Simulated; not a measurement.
# Pd2Ce2Tl4, a composed functional: a self-consistent calculation at fixed positions

Program: an electronic-structure code (development build), plane waves with its own PAW datasets. The cell is a known structure type with other elements put in, then strained and with its atoms displaced. It was generated, and needn't be a real material.

## Input

Lengths are in Å, energies in eV and positions fractional. Keys for the starting density, mixing and convergence are left out.

```yaml
crystal:
  lattice:
    - [4.518965, 0.033407, 0.044798]
    - [2.219184, -5.370101, -0.024557]
    - [-0.081422, -0.07075, -8.058196]
  atoms:
    - { symbol: Pd, position: [0.294221, 0.405661, 0.764395] }
    - { symbol: Pd, position: [0.6986, 0.576873, 0.275781] }
    - { symbol: Ce, position: [0.586971, 0.824839, 0.749938] }
    - { symbol: Ce, position: [0.308591, 0.204537, 0.237726] }
    - { symbol: Tl, position: [0.206173, 0.692768, 0.465511] }
    - { symbol: Tl, position: [0.898482, 0.293019, 0.933613] }
    - { symbol: Tl, position: [0.837214, 0.237953, 0.527436] }
    - { symbol: Tl, position: [0.166526, 0.698503, 0.025285] }
kpoints:
  mp_grid: { grid: [4, 4, 3], shift: [0.5, 0.5, 0.0] }
magnetization:
  spin_polarized: false
scf:
  occupations: { method: fermi_dirac }
  lower_state_search: "off"
hamiltonian:
  pseudopotentials: { kind: paw }
  xc: { exchange: b88, correlation: lda }
basis:
  ecutwfc: 420
```

## Result

- Free energy: -73749.8944 eV per cell, -9218.7368 eV per atom (its zero depends on the PAW datasets)
- Energy extrapolated to zero smearing: -73749.5899 eV per cell
- Valence electrons: 112
- k-points at the start of the run: 24
- Spin: not polarised

Electrons near each atom are the smooth valence density's integral over a sphere (radii in Å: Pd 1.40, Ce 1.40, Tl 1.40). The spheres may overlap, only waves up to 11 Å⁻¹ are summed, and the values aren't ionic charges.

| Atom | Electrons |
|---|---|
| Pd 1 | 17.47 |
| Pd 2 | 17.40 |
| Ce 3 | 9.37 |
| Ce 4 | 9.42 |
| Tl 5 | 11.52 |
| Tl 6 | 11.55 |
| Tl 7 | 11.47 |
| Tl 8 | 11.49 |

Long-wave Fourier components of the smooth valence density, as its integral over the cell times exp(-iG·r), in electrons:

| h k l | d, Å | Re | Im |
|---|---|---|---|
| 0 0 1 | 8.056 | -1.12 | 2.57 |
| 0 1 0 | 5.386 | -29.6 | -2.88 |
| 0 1 1 | 4.513 | 8.18 | 1.11 |
| 0 1 -1 | 4.442 | -11.4 | -3.55 |
| 1 0 0 | 4.188 | 2.37 | -6.64 |
| 1 1 0 | 4.145 | 5.30 | -4.04 |
| 0 0 2 | 4.028 | -9.59 | 10.5 |
| 1 0 -1 | 3.755 | -6.38 | -5.25 |
| 1 1 -1 | 3.703 | 10.0 | 2.22 |
| 1 0 1 | 3.678 | 14.4 | -5.68 |
| 1 1 1 | 3.668 | -22.4 | 0.32 |
| 0 1 2 | 3.253 | 12.2 | -4.78 |
| 0 1 -2 | 3.199 | 10.6 | 10.4 |
| 1 0 -2 | 2.940 | 26.2 | -2.06 |

This state isn't known to be the ground state.
